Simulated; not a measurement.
# MnSbPd2, PBE with spin-orbit coupling: a self-consistent calculation at fixed positions

Program: an electronic-structure code (development build), plane waves with its own PAW datasets. The cell matches entry 1538225 of the Crystallography Open Database, at 1.031 times its volume per atom.

## Input

Lengths are in Å, energies in eV and positions fractional. Keys for the starting density, mixing and convergence are left out.

```yaml
crystal:
  lattice:
    - [0.0, 3.244855, 3.244855]
    - [3.244855, 0.0, 3.244855]
    - [3.244855, 3.244855, 0.0]
  atoms:
    - { symbol: Mn, position: [0.0, 0.0, 0.0] }
    - { symbol: Sb, position: [0.5, 0.5, 0.5] }
    - { symbol: Pd, position: [0.25, 0.25, 0.25] }
    - { symbol: Pd, position: [0.75, 0.75, 0.75] }
kpoints:
  mp_grid: { grid: [5, 5, 5], shift: [0.0, 0.0, 0.0] }
magnetization:
  noncollinear: true
  spin_orbit: true
scf:
  occupations: { method: fermi_dirac, width: 0.0408 }
hamiltonian:
  pseudopotentials: { kind: paw_fr }
  xc: pbe
basis:
  ecutwfc: 420
```

## Result

- Free energy: -24334.7341 eV per cell, -6083.6835 eV per atom (its zero depends on the PAW datasets)
- Energy extrapolated to zero smearing: -24334.6986 eV per cell
- Valence electrons: 66
- k-points at the start of the run: 10
- Spin: spinor wavefunctions, with every site's spin moment under 0.01 μB

Electrons near each atom are the smooth valence density's integral over a sphere (radii in Å: Mn 1.40, Sb 1.40, Pd 1.40). The spheres may overlap, only waves up to 11 Å⁻¹ are summed, and the values aren't ionic charges.

| Atom | Electrons |
|---|---|
| Mn 1 | 14.16 |
| Sb 2 | 13.10 |
| Pd 3 | 17.32 |
| Pd 4 | 17.32 |

Long-wave Fourier components of the smooth valence density, as its integral over the cell times exp(-iG·r), in electrons:

| h k l | d, Å | Re | Im |
|---|---|---|---|
| 0 0 1 | 3.747 | 1.31 | 0.00 |
| 0 1 0 | 3.747 | 1.31 | 0.00 |
| 1 0 0 | 3.747 | 1.31 | 0.00 |
| 1 1 1 | 3.747 | 1.31 | 0.00 |
| 0 1 1 | 3.245 | -4.45 | 0.00 |
| 1 0 1 | 3.245 | -4.45 | 0.00 |
| 1 1 0 | 3.245 | -4.45 | 0.00 |
| 0 1 -1 | 2.295 | 33.2 | 0.00 |
| 1 0 -1 | 2.295 | 33.2 | 0.00 |
| 1 1 2 | 2.295 | 33.2 | 0.00 |
| 1 2 1 | 2.295 | 33.2 | 0.00 |
| 1 -1 0 | 2.295 | 33.2 | 0.00 |
| 2 1 1 | 2.295 | 33.2 | 0.00 |
| 1 2 2 | 1.957 | 1.66 | 0.00 |

A later search on this cell and these settings reached a state 540 meV per atom lower, so the state above isn't the ground state.
